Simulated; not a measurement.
# Cu2Ge4, LDA with spin-orbit coupling: a self-consistent calculation at fixed positions

Program: an electronic-structure code (development build), plane waves with its own PAW datasets. The cell is a known structure type with other elements put in, at an estimated volume. It was generated, and needn't be a real material.

## Input

Lengths are in Å, energies in eV and positions fractional. Keys for the starting density, mixing and convergence are left out.

```yaml
crystal:
  lattice:
    - [0.0, 2.470899, 4.221651]
    - [0.0, -2.470899, 4.221651]
    - [4.354284, 2.470899, 0.0]
  atoms:
    - { symbol: Cu, position: [0.0, 0.0, 0.0], spin: 1, spin_axis: [0.86972, 0.49354, 0.0] }
    - { symbol: Cu, position: [0.25, 0.25, 0.5], spin: 1, spin_axis: [0.86972, 0.49354, 0.0] }
    - { symbol: Ge, position: [0.667, 0.333, 0.666] }
    - { symbol: Ge, position: [0.333, 0.667, 0.334] }
    - { symbol: Ge, position: [0.583, 0.917, 0.834] }
    - { symbol: Ge, position: [0.917, 0.583, 0.166] }
kpoints:
  mp_grid: { grid: [5, 5, 4], shift: [0.0, 0.0, 0.5] }
magnetization:
  noncollinear: true
  spin_orbit: true
scf:
  occupations: { method: methfessel_paxton, width: 0.0398 }
hamiltonian:
  pseudopotentials: { kind: paw_fr }
  xc: lda
basis:
  ecutwfc: 420
```

## Result

- Free energy: -29973.4660 eV per cell, -4995.5777 eV per atom (its zero depends on the PAW datasets)
- Energy extrapolated to zero smearing: -29973.4661 eV per cell
- Valence electrons: 94
- k-points at the start of the run: 30
- Spin: spinor wavefunctions, with every site's spin moment under 0.01 μB

Electrons near each atom are the smooth valence density's integral over a sphere (radii in Å: Cu 1.40, Ge 1.40). The spheres may overlap, only waves up to 11 Å⁻¹ are summed, and the values aren't ionic charges.

| Atom | Electrons |
|---|---|
| Cu 1 | 18.60 |
| Cu 2 | 18.60 |
| Ge 3 | 13.02 |
| Ge 4 | 13.02 |
| Ge 5 | 13.02 |
| Ge 6 | 13.02 |

Long-wave Fourier components of the smooth valence density, as its integral over the cell times exp(-iG·r), in electrons:

| h k l | d, Å | Re | Im |
|---|---|---|---|
| 0 1 0 | 3.830 | 5.11 | -5.11 |
| 0 1 -1 | 3.830 | 5.12 | 5.12 |
| 1 0 0 | 3.830 | 5.11 | -5.11 |
| 1 0 1 | 3.830 | 5.12 | 5.12 |
| 1 1 1 | 3.031 | 9.69 | 0.00 |
| 1 1 -1 | 3.031 | 9.69 | 0.00 |
| 0 1 1 | 2.400 | 29.7 | 29.7 |
| 0 1 -2 | 2.400 | 29.7 | -29.7 |
| 1 0 2 | 2.400 | 29.7 | -29.7 |
| 1 0 -1 | 2.400 | 29.7 | 29.7 |
| 1 2 0 | 2.354 | 4.51 | 4.51 |
| 1 2 -1 | 2.354 | 4.52 | -4.52 |
| 2 1 0 | 2.354 | 4.51 | 4.51 |
| 2 1 1 | 2.354 | 4.52 | -4.52 |

This state isn't known to be the ground state.
